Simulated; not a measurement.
# Si2Cu2Lu2, r2SCAN: a self-consistent calculation at fixed positions

Program: an electronic-structure code (development build), plane waves with its own PAW datasets. The cell is disordered. It was generated, and needn't be a real material.

## Input

Lengths are in Å, energies in eV and positions fractional. Keys for the starting density, mixing and convergence are left out.

```yaml
crystal:
  lattice:
    - [4.913262, 0.501125, 0.400081]
    - [0.400517, 4.470495, -0.579677]
    - [1.253401, 2.779047, 4.836974]
  atoms:
    - { symbol: Si, position: [0.81039, 0.477135, 0.979723] }
    - { symbol: Si, position: [0.942358, 0.148045, 0.739631] }
    - { symbol: Cu, position: [0.235381, 0.425717, 0.333648] }
    - { symbol: Cu, position: [0.977998, 0.968365, 0.398641] }
    - { symbol: Lu, position: [0.568065, 0.917586, 0.196243] }
    - { symbol: Lu, position: [0.368956, 0.537948, 0.79354] }
kpoints:
  mp_grid: { grid: [4, 4, 4], shift: [0.0, 0.0, 0.5] }
magnetization:
  spin_polarized: false
scf:
  occupations: { method: cold, width: 0.064 }
  lower_state_search: "off"
hamiltonian:
  pseudopotentials: { kind: paw }
  xc: r2scan
basis:
  ecutwfc: 500
```

## Result

- Free energy: -44026.5268 eV per cell, -7337.7545 eV per atom (its zero depends on the PAW datasets)
- Energy extrapolated to zero smearing: -44026.5263 eV per cell
- Valence electrons: 96
- k-points at the start of the run: 32
- Spin: not polarised

Electrons near each atom are the smooth valence density's integral over a sphere (radii in Å: Si 1.40, Cu 1.40, Lu 1.40). The spheres may overlap, only waves up to 11 Å⁻¹ are summed, and the values aren't ionic charges.

| Atom | Electrons |
|---|---|
| Si 1 | 3.64 |
| Si 2 | 3.59 |
| Cu 3 | 18.72 |
| Cu 4 | 18.60 |
| Lu 5 | 23.22 |
| Lu 6 | 23.01 |

Long-wave Fourier components of the smooth valence density, as the integral over the cell of the density times exp(-iG·r), in electrons:

| h k l | d, Å | Re | Im |
|---|---|---|---|
| 0 0 1 | 5.031 | -7.06 | -21.8 |
| 1 0 0 | 4.662 | -11.8 | -18.0 |
| 0 1 0 | 4.159 | -1.46 | 8.51 |
| 1 0 1 | 4.065 | -14.6 | 2.19 |
| 0 1 1 | 3.980 | -5.07 | -25.3 |
| 1 1 1 | 3.566 | -6.11 | 22.4 |
| 1 1 0 | 3.189 | 4.09 | 24.1 |
| 1 -1 0 | 3.024 | 17.9 | 41.9 |
| 1 0 -1 | 3.008 | -27.2 | 10.9 |
| 0 1 -1 | 2.757 | -6.02 | 30.2 |
| 1 1 2 | 2.692 | -12.1 | 11.8 |
| 1 -1 -1 | 2.676 | -23.6 | -2.19 |
| 0 1 2 | 2.604 | 16.9 | -19.5 |
| 1 0 2 | 2.548 | 42.4 | 29.3 |

This state isn't known to be the ground state.
